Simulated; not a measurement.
# Cd, PBE: a self-consistent calculation at fixed positions

Program: an electronic-structure code (development build), plane waves with its own PAW datasets. The system is an isolated atom, molecule or cluster in a periodic box.

## Input

Lengths are in Å, energies in eV and positions fractional. Keys for the starting density, mixing and convergence are left out.

```yaml
crystal:
  lattice:
    - [8.464191, 0.0, 0.0]
    - [0.0, 8.14628, 0.0]
    - [0.0, 0.0, 7.297798]
  atoms:
    - { symbol: Cd, position: [0.794029, 0.511844, 0.272535] }
kpoints:
  mp_grid: { grid: [1, 1, 1], shift: [0.0, 0.0, 0.0] }
magnetization:
  spin_polarized: false
scf:
  occupations: { method: fermi_dirac }
  lower_state_search: "off"
hamiltonian:
  pseudopotentials: { kind: paw }
  xc: pbe
basis:
  ecutwfc: 420
```

## Result

- Free energy: -8253.7536 eV per cell, -8253.7536 eV per atom (its zero depends on the PAW datasets)
- Energy extrapolated to zero smearing: -8253.7536 eV per cell
- Valence electrons: 20
- k-points at the start of the run: 1
- Spin: not polarised

Electrons near each atom are the smooth valence density's integral over a sphere (radii in Å: Cd 1.40). The spheres may overlap, only waves up to 11 Å⁻¹ are summed, and the values aren't ionic charges.

| Atom | Electrons |
|---|---|
| Cd 1 | 18.59 |

Long-wave Fourier components of the smooth valence density, as its integral over the cell times exp(-iG·r), in electrons:

| h k l | d, Å | Re | Im |
|---|---|---|---|
| 1 0 0 | 8.464 | 5.14 | 18.1 |
| 0 1 0 | 8.146 | -18.7 | 1.39 |
| 0 0 1 | 7.298 | -2.61 | -18.3 |
| 1 1 0 | 5.870 | -6.11 | -16.7 |
| 1 -1 0 | 5.870 | -3.57 | -17.4 |
| 1 0 1 | 5.527 | 16.0 | -7.11 |
| 1 0 -1 | 5.527 | -17.3 | 2.36 |
| 0 1 1 | 5.436 | 3.73 | 17.0 |
| 0 1 -1 | 5.436 | 1.17 | -17.4 |
| 1 1 1 | 4.574 | -14.6 | 7.84 |
| 1 1 -1 | 4.574 | 16.2 | -3.44 |
| 1 -1 1 | 4.574 | -15.6 | 5.58 |
| 1 -1 -1 | 4.574 | 16.5 | -1.00 |
| 2 0 0 | 4.232 | -13.7 | 8.47 |

This state isn't known to be the ground state.
